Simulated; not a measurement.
# In2Eu4N2, PBE: a self-consistent calculation at fixed positions

Program: an electronic-structure code (development build), plane waves with its own PAW datasets. The cell is a known structure type with other elements put in, at an estimated volume. It was generated, and needn't be a real material.

## Input

Lengths are in Å, energies in eV and positions fractional. Keys for the starting density, mixing and convergence are left out.

```yaml
crystal:
  lattice:
    - [3.689917, 0.0, 0.0]
    - [1.844959, -10.553664, 0.0]
    - [0.0, 0.0, -5.191166]
  atoms:
    - { symbol: In, position: [0.03863, 0.92274, 0.75] }
    - { symbol: In, position: [0.96137, 0.07726, 0.25] }
    - { symbol: Eu, position: [0.21876, 0.56248, 0.75] }
    - { symbol: Eu, position: [0.78124, 0.43752, 0.25] }
    - { symbol: "N", position: [0.80094, 0.39812, 0.75] }
    - { symbol: "N", position: [0.19906, 0.60188, 0.25] }
    - { symbol: Eu, position: [0.37994, 0.24012, 0.75] }
    - { symbol: Eu, position: [0.62006, 0.75988, 0.25] }
kpoints:
  mp_grid: { grid: [5, 2, 4], shift: [0.5, 0.0, 0.0] }
magnetization:
  spin_polarized: false
scf:
  occupations: { method: fermi_dirac }
  lower_state_search: "off"
hamiltonian:
  pseudopotentials: { kind: paw }
  xc: pbe
basis:
  ecutwfc: 420
```

## Result

- Free energy: -47009.9065 eV per cell, -5876.2383 eV per atom (its zero depends on the PAW datasets)
- Energy extrapolated to zero smearing: -47008.2992 eV per cell
- Valence electrons: 104
- k-points at the start of the run: 18
- Spin: not polarised

Electrons near each atom are the smooth valence density's integral over a sphere (radii in Å: In 1.40, Eu 1.40, N 1.02). The spheres may overlap, only waves up to 11 Å⁻¹ are summed, and the values aren't ionic charges.

| Atom | Electrons |
|---|---|
| In 1 | 11.38 |
| In 2 | 11.38 |
| Eu 3 | 14.80 |
| Eu 4 | 14.80 |
| N 5 | 4.71 |
| N 6 | 4.71 |
| Eu 7 | 14.74 |
| Eu 8 | 14.74 |

Long-wave Fourier components of the smooth valence density, as its integral over the cell times exp(-iG·r), in electrons:

| h k l | d, Å | Re | Im |
|---|---|---|---|
| 0 1 0 | 10.554 | -13.7 | 0.00 |
| 0 2 0 | 5.277 | 6.91 | 0.00 |
| 0 1 1 | 4.658 | 11.7 | 0.00 |
| 0 1 -1 | 4.658 | -11.7 | 0.00 |
| 0 2 1 | 3.701 | -3.70 | 0.00 |
| 0 2 -1 | 3.701 | 3.70 | 0.00 |
| 1 0 0 | 3.635 | 7.70 | 0.00 |
| 1 1 0 | 3.635 | 7.70 | 0.00 |
| 0 3 0 | 3.518 | -7.91 | 0.00 |
| 1 2 0 | 3.268 | 7.68 | 0.00 |
| 1 -1 0 | 3.268 | 7.68 | 0.00 |
| 1 0 1 | 2.978 | 28.9 | 0.00 |
| 1 0 -1 | 2.978 | -28.9 | 0.00 |
| 1 1 1 | 2.978 | -28.9 | 0.00 |

This state isn't known to be the ground state.
